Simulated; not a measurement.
# Cl8Ba4, PBEsol: a self-consistent calculation at fixed positions

Program: an electronic-structure code (development build), plane waves with its own PAW datasets. The cell is a known structure type with other elements put in, at an estimated volume. It was generated, and needn't be a real material.

## Input

Lengths are in Å, energies in eV and positions fractional. Keys for the starting density, mixing and convergence are left out.

```yaml
crystal:
  lattice:
    - [7.946765, 0.0, 0.0]
    - [0.0, 4.758841, 0.0]
    - [0.0, 0.0, 9.524403]
  atoms:
    - { symbol: Cl, position: [0.0284, 0.25, 0.8401] }
    - { symbol: Cl, position: [0.4716, 0.75, 0.3401] }
    - { symbol: Cl, position: [0.5284, 0.25, 0.6599] }
    - { symbol: Cl, position: [0.9716, 0.75, 0.1599] }
    - { symbol: Ba, position: [0.2447, 0.25, 0.1149] }
    - { symbol: Ba, position: [0.2553, 0.75, 0.6149] }
    - { symbol: Ba, position: [0.7447, 0.25, 0.3851] }
    - { symbol: Ba, position: [0.7553, 0.75, 0.8851] }
    - { symbol: Cl, position: [0.1422, 0.25, 0.4272] }
    - { symbol: Cl, position: [0.3578, 0.75, 0.9272] }
    - { symbol: Cl, position: [0.6422, 0.25, 0.0728] }
    - { symbol: Cl, position: [0.8578, 0.75, 0.5728] }
kpoints:
  mp_grid: { grid: [3, 4, 2], shift: [0.5, 0.0, 0.0] }
magnetization:
  spin_polarized: false
scf:
  occupations: { method: cold, width: 0.1456 }
  lower_state_search: "off"
hamiltonian:
  pseudopotentials: { kind: paw }
  xc: pbesol
basis:
  ecutwfc: 420
```

## Result

- Free energy: -31967.7822 eV per cell, -2663.9819 eV per atom (its zero depends on the PAW datasets)
- Energy extrapolated to zero smearing: -31967.7822 eV per cell
- Valence electrons: 96
- k-points at the start of the run: 12
- Spin: not polarised

Electrons near each atom are the smooth valence density's integral over a sphere (radii in Å: Cl 1.28, Ba 1.40). The spheres may overlap, only waves up to 11 Å⁻¹ are summed, and the values aren't ionic charges.

| Atom | Electrons |
|---|---|
| Cl 1 | 6.19 |
| Cl 2 | 6.19 |
| Cl 3 | 6.19 |
| Cl 4 | 6.19 |
| Ba 5 | 7.31 |
| Ba 6 | 7.31 |
| Ba 7 | 7.31 |
| Ba 8 | 7.31 |
| Cl 9 | 6.23 |
| Cl 10 | 6.23 |
| Cl 11 | 6.23 |
| Cl 12 | 6.23 |

Long-wave Fourier components of the smooth valence density, as its integral over the cell times exp(-iG·r), in electrons:

| h k l | d, Å | Re | Im |
|---|---|---|---|
| 1 0 1 | 6.102 | -0.10 | 0.00 |
| 1 0 -1 | 6.102 | -0.10 | 0.00 |
| 0 0 2 | 4.762 | 7.26 | 0.00 |
| 0 1 1 | 4.257 | -6.35 | 0.00 |
| 0 1 -1 | 4.257 | 6.35 | 0.00 |
| 1 0 2 | 4.085 | -5.53 | 0.00 |
| 1 0 -2 | 4.085 | 5.53 | 0.00 |
| 2 0 0 | 3.973 | -6.49 | 0.00 |
| 1 1 1 | 3.752 | -3.30 | 0.00 |
| 1 1 -1 | 3.752 | -3.30 | 0.00 |
| 1 -1 1 | 3.752 | 3.30 | 0.00 |
| 1 -1 -1 | 3.752 | 3.30 | 0.00 |
| 2 0 1 | 3.667 | -3.39 | 0.00 |
| 2 0 -1 | 3.667 | 3.39 | 0.00 |

This state isn't known to be the ground state.
